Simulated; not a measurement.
# C16Sc12IrRh3, r2SCAN: a self-consistent calculation at fixed positions

Program: an electronic-structure code (development build), plane waves with its own PAW datasets. The cell is a crystal's, with a point defect. It was generated, and needn't be a real material.

## Input

Lengths are in Å, energies in eV and positions fractional. Keys for the starting density, mixing and convergence are left out.

```yaml
crystal:
  lattice:
    - [5.590637, -0.009598, -0.07718]
    - [2.805809, -6.193709, 0.012323]
    - [-2.482054, 0.09435, -10.522862]
  atoms:
    - { symbol: C, position: [0.74835, 0.264608, 0.463456] }
    - { symbol: C, position: [0.252345, 0.249615, 0.964635] }
    - { symbol: C, position: [0.486265, 0.26074, 0.039939] }
    - { symbol: C, position: [0.000939, 0.251028, 0.536287] }
    - { symbol: C, position: [0.767513, 0.757281, 0.053931] }
    - { symbol: C, position: [0.247794, 0.739035, 0.537343] }
    - { symbol: C, position: [0.978408, 0.747127, 0.448739] }
    - { symbol: C, position: [0.499349, 0.747338, 0.956302] }
    - { symbol: C, position: [0.264115, 0.746083, 0.214392] }
    - { symbol: C, position: [0.748783, 0.748664, 0.694193] }
    - { symbol: C, position: [0.515019, 0.755747, 0.297626] }
    - { symbol: C, position: [0.004555, 0.721561, 0.792676] }
    - { symbol: C, position: [0.251941, 0.255831, 0.293967] }
    - { symbol: C, position: [0.748283, 0.247376, 0.79389] }
    - { symbol: C, position: [0.001448, 0.243933, 0.205369] }
    - { symbol: C, position: [0.504565, 0.273068, 0.70112] }
    - { symbol: Sc, position: [0.174003, 0.62672, 0.004974] }
    - { symbol: Sc, position: [0.685035, 0.629853, 0.505438] }
    - { symbol: Sc, position: [0.788946, 0.383872, 0.996497] }
    - { symbol: Sc, position: [0.32218, 0.379647, 0.497037] }
    - { symbol: Sc, position: [0.566576, 0.384973, 0.240679] }
    - { symbol: Sc, position: [0.044847, 0.397911, 0.74781] }
    - { symbol: Sc, position: [0.924636, 0.613153, 0.248205] }
    - { symbol: Sc, position: [0.437951, 0.604313, 0.753194] }
    - { symbol: Sc, position: [0.145391, 0.995565, 0.379168] }
    - { symbol: Sc, position: [0.61378, 0.017187, 0.87726] }
    - { symbol: Sc, position: [0.361526, 0.003024, 0.116501] }
    - { symbol: Sc, position: [0.85905, 0.986299, 0.619895] }
    - { symbol: Ir, position: [0.634274, 0.994253, 0.37413] }
    - { symbol: Rh, position: [0.119527, 0.014408, 0.866702] }
    - { symbol: Rh, position: [0.840704, 0.015134, 0.134413] }
    - { symbol: Rh, position: [0.391309, 0.977966, 0.633389] }
kpoints:
  mp_grid: { grid: [4, 3, 2], shift: [0.5, 0.0, 0.5] }
magnetization:
  spin_polarized: false
scf:
  occupations: { method: fermi_dirac }
  lower_state_search: "off"
hamiltonian:
  pseudopotentials: { kind: paw }
  xc: r2scan
basis:
  ecutwfc: 500
```

## Result

- Free energy: -60924.6614 eV per cell, -1903.8957 eV per atom (its zero depends on the PAW datasets)
- Energy extrapolated to zero smearing: -60924.5516 eV per cell
- Valence electrons: 264
- k-points at the start of the run: 12
- Spin: not polarised

Electrons near each atom are the smooth valence density's integral over a sphere (radii in Å: C 1.06, Sc 1.40, Ir 1.40, Rh 1.40). The spheres may overlap, only waves up to 11 Å⁻¹ are summed, and the values aren't ionic charges.

| Atom | Electrons |
|---|---|
| C 1 | 4.13 |
| C 2 | 4.22 |
| C 3 | 4.28 |
| C 4 | 4.10 |
| C 5 | 3.98 |
| C 6 | 3.97 |
| C 7 | 4.08 |
| C 8 | 3.86 |
| C 9 | 3.99 |
| C 10 | 4.19 |
| C 11 | 4.17 |
| C 12 | 4.01 |
| C 13 | 4.01 |
| C 14 | 4.20 |
| C 15 | 4.05 |
| C 16 | 4.12 |
| Sc 17 | 9.85 |
| Sc 18 | 10.05 |
| Sc 19 | 9.84 |
| Sc 20 | 9.90 |
| Sc 21 | 9.87 |
| Sc 22 | 9.87 |
| Sc 23 | 9.94 |
| Sc 24 | 9.91 |
| Sc 25 | 9.99 |
| Sc 26 | 9.92 |
| Sc 27 | 10.01 |
| Sc 28 | 10.01 |
| Ir 29 | 16.55 |
| Rh 30 | 16.67 |
| Rh 31 | 16.82 |
| Rh 32 | 16.72 |

Long-wave Fourier components of the smooth valence density, as its integral over the cell times exp(-iG·r), in electrons:

| h k l | d, Å | Re | Im |
|---|---|---|---|
| 0 0 1 | 10.555 | -0.49 | 0.05 |
| 0 1 0 | 6.188 | 39.5 | 0.64 |
| 0 1 -1 | 5.378 | 0.17 | -4.48 |
| 0 1 1 | 5.300 | -1.21 | -6.73 |
| 0 0 2 | 5.277 | -1.96 | -2.04 |
| 1 0 0 | 4.995 | -4.67 | 5.60 |
| 1 1 0 | 4.994 | -2.23 | 1.09 |
| 1 1 -1 | 4.920 | -0.28 | -0.15 |
| 1 0 -1 | 4.891 | -2.57 | -0.58 |
| 1 0 1 | 4.215 | 27.5 | -1.01 |
| 1 1 1 | 4.195 | 27.1 | 1.17 |
| 1 1 -2 | 4.066 | -3.68 | 0.64 |
| 0 1 -2 | 4.049 | -2.73 | -0.55 |
| 1 0 -2 | 4.033 | -6.37 | -4.42 |

This state isn't known to be the ground state.
